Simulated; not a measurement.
# Ge2Ga4, a composed functional: a self-consistent calculation at fixed positions

Program: an electronic-structure code (development build), plane waves with its own PAW datasets. The cell is a known structure type with other elements put in, at an estimated volume. It was generated, and needn't be a real material.

## Input

Lengths are in Å, energies in eV and positions fractional. Keys for the starting density, mixing and convergence are left out.

```yaml
crystal:
  lattice:
    - [3.843615, 0.0, 0.0]
    - [1.921807, -7.557891, 0.0]
    - [0.0, 0.0, -3.712257]
  atoms:
    - { symbol: Ge, position: [0.10358, 0.79284, 0.75] }
    - { symbol: Ge, position: [0.89642, 0.20716, 0.25] }
    - { symbol: Ga, position: [0.7473, 0.5054, 0.75] }
    - { symbol: Ga, position: [0.2527, 0.4946, 0.25] }
    - { symbol: Ga, position: [0.44727, 0.10546, 0.75] }
    - { symbol: Ga, position: [0.55273, 0.89454, 0.25] }
kpoints:
  mp_grid: { grid: [3, 2, 3], shift: [0, 0, 0] }
magnetization:
  spin_polarized: false
scf:
  occupations: { method: fermi_dirac }
hamiltonian:
  pseudopotentials: { kind: paw }
  xc:
    exchange: pbe
    correlation: pbe
    exx: { coeff: 0.42, omega: 0.164 }
basis:
  ecutwfc: 420
```

## Result

The hybrid ran on the mesh above. Its free energy and density were then corrected to a 5×3×5 mesh, by adding the change that a PBE run showed between the two meshes.

- Free energy: -23726.3955 eV per cell, -3954.3992 eV per atom (its zero depends on the PAW datasets)
- Valence electrons: 80
- k-points at the start of the run: 8
- Spin: not polarised

Electrons near each atom are the smooth valence density's integral over a sphere (radii in Å: Ge 1.40, Ga 1.40). The spheres may overlap, only waves up to 11 Å⁻¹ are summed, and the values aren't ionic charges.

| Atom | Electrons |
|---|---|
| Ge 1 | 12.78 |
| Ge 2 | 12.78 |
| Ga 3 | 11.98 |
| Ga 4 | 11.98 |
| Ga 5 | 12.08 |
| Ga 6 | 12.08 |

Long-wave Fourier components of the smooth valence density, as its integral over the cell times exp(-iG·r), in electrons:

| h k l | d, Å | Re | Im |
|---|---|---|---|
| 0 1 0 | 7.558 | 1.81 | 0.00 |
| 0 2 0 | 3.779 | 6.60 | 0.00 |
| 1 0 0 | 3.725 | -2.30 | 0.00 |
| 1 1 0 | 3.725 | -2.30 | 0.00 |
| 0 1 1 | 3.332 | -8.54 | 0.00 |
| 0 1 -1 | 3.332 | 8.54 | 0.00 |
| 1 2 0 | 3.056 | -16.4 | 0.00 |
| 1 -1 0 | 3.056 | -16.4 | 0.00 |
| 0 2 1 | 2.648 | 8.32 | 0.00 |
| 0 2 -1 | 2.648 | -8.32 | 0.00 |
| 1 0 1 | 2.630 | -0.59 | 0.00 |
| 1 0 -1 | 2.630 | 0.59 | 0.00 |
| 1 1 1 | 2.630 | 0.59 | 0.00 |
| 1 1 -1 | 2.630 | -0.59 | 0.00 |

This state isn't known to be the ground state.
